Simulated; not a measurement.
# Ba2OsBr6, r2SCAN: a self-consistent calculation at fixed positions

Program: an electronic-structure code (development build), plane waves with its own PAW datasets. The cell is a known structure type with other elements put in, at an estimated volume. It was generated, and needn't be a real material.

## Input

Lengths are in Å, energies in eV and positions fractional. Keys for the starting density, mixing and convergence are left out.

```yaml
crystal:
  lattice:
    - [0.0, 5.107976, 5.107976]
    - [5.107976, 0.0, 5.107976]
    - [5.107976, 5.107976, 0.0]
  atoms:
    - { symbol: Ba, position: [0.25, 0.25, 0.25] }
    - { symbol: Ba, position: [0.75, 0.75, 0.75] }
    - { symbol: Os, position: [0.0, 0.0, 0.0] }
    - { symbol: Br, position: [0.756, 0.244, 0.244] }
    - { symbol: Br, position: [0.244, 0.756, 0.244] }
    - { symbol: Br, position: [0.244, 0.756, 0.756] }
    - { symbol: Br, position: [0.756, 0.244, 0.756] }
    - { symbol: Br, position: [0.244, 0.244, 0.756] }
    - { symbol: Br, position: [0.756, 0.756, 0.244] }
kpoints:
  mp_grid: { grid: [3, 3, 3], shift: [0.0, 0.0, 0.0] }
magnetization:
  spin_polarized: false
scf:
  occupations: { method: gaussian, width: 0.0297 }
  lower_state_search: "off"
hamiltonian:
  pseudopotentials: { kind: paw }
  xc: r2scan
basis:
  ecutwfc: 500
```

## Result

- Free energy: -40097.7645 eV per cell, -4455.3072 eV per atom (its zero depends on the PAW datasets)
- Energy extrapolated to zero smearing: -40097.7645 eV per cell
- Valence electrons: 78
- k-points at the start of the run: 4
- Spin: not polarised

Electrons near each atom are the smooth valence density's integral over a sphere (radii in Å: Ba 1.40, Os 1.40, Br 1.40). The spheres may overlap, only waves up to 11 Å⁻¹ are summed, and the values aren't ionic charges.

| Atom | Electrons |
|---|---|
| Ba 1 | 7.25 |
| Ba 2 | 7.25 |
| Os 3 | 15.01 |
| Br 4 | 6.20 |
| Br 5 | 6.20 |
| Br 6 | 6.20 |
| Br 7 | 6.20 |
| Br 8 | 6.20 |
| Br 9 | 6.20 |

Long-wave Fourier components of the smooth valence density, as its integral over the cell times exp(-iG·r), in electrons:

| h k l | d, Å | Re | Im |
|---|---|---|---|
| 0 0 1 | 5.898 | 14.9 | 0.00 |
| 0 1 0 | 5.898 | 14.9 | 0.00 |
| 1 0 0 | 5.898 | 14.9 | 0.00 |
| 1 1 1 | 5.898 | 14.9 | 0.00 |
| 0 1 1 | 5.108 | 10.8 | 0.00 |
| 1 0 1 | 5.108 | 10.8 | 0.00 |
| 1 1 0 | 5.108 | 10.8 | 0.00 |
| 0 1 -1 | 3.612 | 12.0 | 0.00 |
| 1 0 -1 | 3.612 | 12.0 | 0.00 |
| 1 1 2 | 3.612 | 12.0 | 0.00 |
| 1 2 1 | 3.612 | 12.0 | 0.00 |
| 1 -1 0 | 3.612 | 12.0 | 0.00 |
| 2 1 1 | 3.612 | 12.0 | 0.00 |
| 0 1 2 | 3.080 | 9.19 | 0.00 |

This state isn't known to be the ground state.
